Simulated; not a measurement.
# Bi2Ag2Cs4Br12, a composed functional: a self-consistent calculation at fixed positions

Program: an electronic-structure code (development build), plane waves with its own PAW datasets. The cell is a slab in vacuum. It was generated, and needn't be a real material.

## Input

Lengths are in Å, energies in eV and positions fractional. Keys for the starting density, mixing and convergence are left out.

```yaml
crystal:
  lattice:
    - [8.096849, 0.0, 0.0]
    - [4.110021, -6.7594, 0.0]
    - [0.0, 0.0, 28.34820156]
  atoms:
    - { symbol: Bi, position: [0.213, 0.206456, 0.41393576] }
    - { symbol: Bi, position: [0.509782, 0.508319, 0.641076] }
    - { symbol: Ag, position: [0.57341, 0.549772, 0.29984266] }
    - { symbol: Ag, position: [0.892002, 0.833001, 0.52293545] }
    - { symbol: Cs, position: [0.533821, 0.506643, 0.47022043] }
    - { symbol: Cs, position: [0.865478, 0.820868, 0.69798648] }
    - { symbol: Cs, position: [0.886047, 0.853429, 0.35020066] }
    - { symbol: Cs, position: [0.234552, 0.150747, 0.58108606] }
    - { symbol: Br, position: [0.536928, 0.035313, 0.47034631] }
    - { symbol: Br, position: [0.892867, 0.32771, 0.69411456] }
    - { symbol: Br, position: [0.055369, 0.009549, 0.47108913] }
    - { symbol: Br, position: [0.365256, 0.311821, 0.70015735] }
    - { symbol: Br, position: [0.866848, 0.351803, 0.3599239] }
    - { symbol: Br, position: [0.189976, 0.683107, 0.59616421] }
    - { symbol: Br, position: [0.351016, 0.370295, 0.35994517] }
    - { symbol: Br, position: [0.70115, 0.656227, 0.58126157] }
    - { symbol: Br, position: [0.022555, 0.549893, 0.47808128] }
    - { symbol: Br, position: [0.365584, 0.838409, 0.69887646] }
    - { symbol: Br, position: [0.383905, 0.863877, 0.35540488] }
    - { symbol: Br, position: [0.699859, 0.172697, 0.58594102] }
kpoints:
  mp_grid: { grid: [3, 3, 1], shift: [0.0, 0.0, 0.0] }
magnetization:
  spin_polarized: false
scf:
  occupations: { method: gaussian, width: 0.2543 }
  lower_state_search: "off"
hamiltonian:
  pseudopotentials: { kind: paw }
  xc: { exchange: r2scan, correlation: pbe }
efield:
  axis: 3
  dipole_correction: true
  amplitude: 0.041
basis:
  ecutwfc: 500
```

## Result

- Free energy: -96299.2573 eV per cell, -4814.9629 eV per atom (its zero depends on the PAW datasets)
- Energy extrapolated to zero smearing: -96299.1778 eV per cell
- Valence electrons: 188
- k-points at the start of the run: 5
- Spin: not polarised

Electrons near each atom are the smooth valence density's integral over a sphere (radii in Å: Bi 1.40, Ag 1.40, Cs 1.40, Br 1.40). The spheres may overlap, only waves up to 11 Å⁻¹ are summed, and the values aren't ionic charges.

| Atom | Electrons |
|---|---|
| Bi 1 | 12.60 |
| Bi 2 | 12.59 |
| Ag 3 | 17.87 |
| Ag 4 | 18.03 |
| Cs 5 | 6.68 |
| Cs 6 | 6.68 |
| Cs 7 | 6.68 |
| Cs 8 | 6.68 |
| Br 9 | 6.13 |
| Br 10 | 6.05 |
| Br 11 | 6.12 |
| Br 12 | 6.06 |
| Br 13 | 6.15 |
| Br 14 | 6.20 |
| Br 15 | 6.17 |
| Br 16 | 6.11 |
| Br 17 | 6.27 |
| Br 18 | 6.08 |
| Br 19 | 6.14 |
| Br 20 | 6.14 |

Long-wave Fourier components of the smooth valence density, as its integral over the cell times exp(-iG·r), in electrons:

| h k l | d, Å | Re | Im |
|---|---|---|---|
| 0 0 1 | 28.348 | -129 | 3.59 |
| 0 0 2 | 14.174 | 17.6 | -0.93 |
| 0 0 3 | 9.449 | 36.3 | -2.07 |
| 0 0 4 | 7.087 | -9.46 | -1.98 |
| 1 1 0 | 6.974 | 9.28 | -1.49 |
| 1 0 0 | 6.918 | -11.2 | 5.92 |
| 1 1 1 | 6.772 | -14.6 | -6.55 |
| 1 1 -1 | 6.772 | 16.0 | -8.19 |
| 0 1 0 | 6.759 | -15.4 | 9.81 |
| 1 0 1 | 6.721 | -2.63 | 3.32 |
| 1 0 -1 | 6.721 | -2.43 | -8.13 |
| 0 1 1 | 6.575 | -2.26 | -0.47 |
| 0 1 -1 | 6.575 | 4.53 | -12.5 |
| 1 1 2 | 6.258 | -3.45 | 10.9 |

This state isn't known to be the ground state.
